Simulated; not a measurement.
# Ni2Sb2Pr, r2SCAN: a self-consistent calculation at fixed positions

Program: an electronic-structure code (development build), plane waves with its own PAW datasets. The cell is a known structure type with other elements put in, at an estimated volume. It was generated, and needn't be a real material.

## Input

Lengths are in Å, energies in eV and positions fractional. Keys for the starting density, mixing and convergence are left out.

```yaml
crystal:
  lattice:
    - [0.0, 4.278369, 0.0]
    - [4.278369, 0.0, 0.0]
    - [2.139184, 2.139184, -5.138481]
  atoms:
    - { symbol: Ni, position: [0.75, 0.25, 0.5] }
    - { symbol: Ni, position: [0.25, 0.75, 0.5] }
    - { symbol: Sb, position: [0.375, 0.375, 0.25] }
    - { symbol: Sb, position: [0.625, 0.625, 0.75] }
    - { symbol: Pr, position: [0.0, 0.0, 0.0] }
kpoints:
  mp_grid: { grid: [5, 5, 4], shift: [0.5, 0.5, 0.5] }
magnetization:
  spin_polarized: false
scf:
  occupations: { method: fermi_dirac }
  lower_state_search: standard
hamiltonian:
  pseudopotentials: { kind: paw }
  xc: r2scan
basis:
  ecutwfc: 500
```

## Result

- Free energy: -31638.9463 eV per cell, -6327.7893 eV per atom (its zero depends on the PAW datasets)
- Energy extrapolated to zero smearing: -31638.7740 eV per cell
- Valence electrons: 79
- k-points at the start of the run: 30
- Spin: not polarised

Electrons near each atom are the smooth valence density's integral over a sphere (radii in Å: Ni 1.38, Sb 1.40, Pr 1.40). The spheres may overlap, only waves up to 11 Å⁻¹ are summed, and the values aren't ionic charges.

| Atom | Electrons |
|---|---|
| Ni 1 | 17.87 |
| Ni 2 | 17.87 |
| Sb 3 | 13.54 |
| Sb 4 | 13.54 |
| Pr 5 | 10.41 |

Long-wave Fourier components of the smooth valence density, as the integral over the cell of the density times exp(-iG·r), in electrons:

| h k l | d, Å | Re | Im |
|---|---|---|---|
| 0 0 1 | 5.138 | -23.2 | 0.00 |
| 1 0 1 | 3.950 | -7.55 | 0.00 |
| 0 1 0 | 3.950 | -7.55 | 0.00 |
| 0 1 1 | 3.950 | -7.55 | 0.00 |
| 1 0 0 | 3.950 | -7.55 | 0.00 |
| 1 1 1 | 3.025 | -4.04 | 0.00 |
| 1 -1 0 | 3.025 | -4.04 | 0.00 |
| 0 1 -1 | 2.674 | 16.0 | 0.00 |
| 1 0 2 | 2.674 | 16.0 | 0.00 |
| 0 1 2 | 2.674 | 16.0 | 0.00 |
| 1 0 -1 | 2.674 | 16.0 | 0.00 |
| 1 1 0 | 2.607 | 29.8 | 0.00 |
| 1 1 2 | 2.607 | 29.8 | 0.00 |
| 1 -1 1 | 2.607 | 29.8 | 0.00 |

This state isn't known to be the ground state. Spin polarisation was switched off, and a magnetic state may lie much lower.
